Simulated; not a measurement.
# TlSc3B, r2SCAN: a self-consistent calculation at fixed positions

Program: an electronic-structure code (development build), plane waves with its own PAW datasets. The cell is strained, with displaced atoms. It was generated, and needn't be a real material.

## Input

Lengths are in Å, energies in eV and positions fractional. Keys for the starting density, mixing and convergence are left out.

```yaml
crystal:
  lattice:
    - [4.638779, 0.006309, 0.01713]
    - [0.006309, 4.591487, 0.003737]
    - [0.01713, 0.003737, 4.567867]
  atoms:
    - { symbol: Tl, position: [0.022988, 0.005498, 0.959844] }
    - { symbol: Sc, position: [0.005543, 0.508581, 0.529852] }
    - { symbol: Sc, position: [0.502793, 0.970941, 0.459972] }
    - { symbol: Sc, position: [0.488072, 0.536581, 0.019851] }
    - { symbol: B, position: [0.489984, 0.502594, 0.506359] }
kpoints:
  mp_grid: { grid: [4, 4, 4], shift: [0.5, 0.0, 0.5] }
magnetization:
  spin_polarized: false
scf:
  occupations: { method: fermi_dirac }
  lower_state_search: "off"
hamiltonian:
  pseudopotentials: { kind: paw }
  xc: r2scan
basis:
  ecutwfc: 500
```

## Result

- Free energy: -18038.6373 eV per cell, -3607.7275 eV per atom (its zero depends on the PAW datasets)
- Energy extrapolated to zero smearing: -18038.5817 eV per cell
- Valence electrons: 49
- k-points at the start of the run: 32
- Spin: not polarised

Electrons near each atom are the smooth valence density's integral over a sphere (radii in Å: Tl 1.40, Sc 1.40, B 1.15). The spheres may overlap, only waves up to 11 Å⁻¹ are summed, and the values aren't ionic charges.

| Atom | Electrons |
|---|---|
| Tl 1 | 11.48 |
| Sc 2 | 9.61 |
| Sc 3 | 9.66 |
| Sc 4 | 9.66 |
| B 5 | 3.04 |

Long-wave Fourier components of the smooth valence density, as its integral over the cell times exp(-iG·r), in electrons:

| h k l | d, Å | Re | Im |
|---|---|---|---|
| 1 0 0 | 4.639 | -1.03 | -2.37 |
| 0 1 0 | 4.591 | -0.87 | 3.62 |
| 0 0 1 | 4.568 | -0.92 | 0.97 |
| 1 1 0 | 3.268 | 2.58 | -2.84 |
| 1 0 1 | 3.267 | 2.60 | 4.25 |
| 1 -1 0 | 3.259 | 2.41 | 2.58 |
| 1 0 -1 | 3.243 | 2.01 | -6.83 |
| 0 1 1 | 3.241 | 3.28 | -0.57 |
| 0 1 -1 | 3.236 | 2.28 | -0.13 |
| 1 1 1 | 2.666 | 20.8 | -0.38 |
| 1 -1 1 | 2.658 | 21.4 | 1.10 |
| 1 1 -1 | 2.650 | 21.0 | -2.64 |
| 1 -1 -1 | 2.648 | 20.0 | -1.23 |
| 2 0 0 | 2.319 | 20.1 | -1.00 |

This state isn't known to be the ground state.
